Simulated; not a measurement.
# Co4Se4, r2SCAN +U with spin-orbit coupling: a self-consistent calculation at fixed positions

Program: an electronic-structure code (development build), plane waves with its own PAW datasets. The cell is a known structure type with other elements put in, at an estimated volume. It was generated, and needn't be a real material.

## Input

Lengths are in Å, energies in eV and positions fractional. Keys for the starting density, mixing and convergence are left out.

```yaml
crystal:
  lattice:
    - [3.496102, 0.0, 0.0]
    - [-1.748051, 3.027717, 0.0]
    - [0.0, 0.0, 14.842118]
  atoms:
    - { symbol: Co, position: [0.3333, 0.6667, 0.9], spin: 3, spin_axis: [0.0, 0.0, 1.0] }
    - { symbol: Co, position: [0.6666, 0.3333, 0.4], spin: -3, spin_axis: [0.0, 0.0, 1.0] }
    - { symbol: Co, position: [0.3333, 0.6667, 0.6], spin: 3, spin_axis: [0.0, 0.0, 1.0] }
    - { symbol: Co, position: [0.6667, 0.3334, 0.1], spin: -3, spin_axis: [0.0, 0.0, 1.0] }
    - { symbol: Se, position: [0.3333, 0.6667, 0.177] }
    - { symbol: Se, position: [0.6666, 0.3333, 0.677] }
    - { symbol: Se, position: [0.3333, 0.6667, 0.323] }
    - { symbol: Se, position: [0.6667, 0.3334, 0.823] }
kpoints:
  mp_grid: { grid: [6, 6, 2], shift: [0.0, 0.0, 0.0] }
magnetization:
  noncollinear: true
  spin_orbit: true
scf:
  occupations: { method: fermi_dirac }
hamiltonian:
  pseudopotentials: { kind: paw_fr }
  xc: r2scan
  hubbard:
    projectors: all-electron-ortho-atomic
    sites: [{ species: Co, l: d, u_eff: 1.93 }]
basis:
  ecutwfc: 500
```

## Result

- Free energy: -42412.9035 eV per cell, -5301.6129 eV per atom (its zero depends on the PAW datasets)
- Energy extrapolated to zero smearing: -42412.8719 eV per cell
- Valence electrons: 132
- k-points at the start of the run: 42
- Spin: spinor wavefunctions
- Total spin moment of the cell: about (0.0, 0.0, 0.0) μB

Electrons near each atom are the smooth valence density's integral over a sphere (radii in Å: Co 1.39, Se 1.40). The spheres may overlap, only waves up to 11 Å⁻¹ are summed, and the values aren't ionic charges. The spin moments are the program's own, under a smooth weight round each atom that overlaps its neighbours', so an atom can show some of a neighbour's spin and they needn't add up to the total.

| Atom | Electrons | Spin moment (x, y, z), μB |
|---|---|---|
| Co 1 | 16.52 | 0.00, 0.00, 1.56 |
| Co 2 | 16.52 | 0.00, 0.00, -1.56 |
| Co 3 | 16.52 | 0.00, 0.00, 1.56 |
| Co 4 | 16.52 | 0.00, 0.00, -1.56 |
| Se 5 | 15.51 | 0.00, 0.00, 0.05 |
| Se 6 | 15.51 | 0.00, 0.00, -0.05 |
| Se 7 | 15.51 | 0.00, 0.00, 0.05 |
| Se 8 | 15.51 | 0.00, 0.00, -0.05 |

Eigenvalues of the Hubbard occupation matrices (spin and orbital together):

- Co 1 3d: 0.12 0.12 0.94 0.94 0.94 0.95 0.95 0.96 0.96 0.97
- Co 2 3d: 0.12 0.12 0.94 0.94 0.94 0.95 0.95 0.96 0.96 0.97
- Co 3 3d: 0.12 0.12 0.94 0.94 0.94 0.95 0.95 0.96 0.96 0.97
- Co 4 3d: 0.12 0.12 0.94 0.94 0.94 0.95 0.95 0.96 0.96 0.97

Long-wave Fourier components of the smooth valence density, as its integral over the cell times exp(-iG·r), in electrons:

| h k l | d, Å | Re | Im |
|---|---|---|---|
| 0 0 2 | 7.421 | -16.4 | 0.00 |
| 0 0 4 | 3.711 | -57.8 | 0.00 |
| 0 1 0 | 3.028 | -47.2 | 0.01 |
| 1 0 0 | 3.028 | -47.2 | -0.01 |
| 1 -1 0 | 3.028 | -47.2 | -0.01 |
| 0 1 1 | 2.967 | 7.83 | 0.00 |
| 0 1 -1 | 2.967 | -7.85 | 0.01 |
| 1 0 1 | 2.967 | -7.83 | 0.00 |
| 1 0 -1 | 2.967 | 7.85 | 0.01 |
| 1 -1 1 | 2.967 | 7.84 | 0.00 |
| 1 -1 -1 | 2.967 | -7.84 | 0.00 |
| 0 1 2 | 2.803 | 5.14 | 0.00 |
| 0 1 -2 | 2.803 | 5.14 | 0.00 |
| 1 0 2 | 2.803 | 5.14 | 0.00 |

This state isn't known to be the ground state.
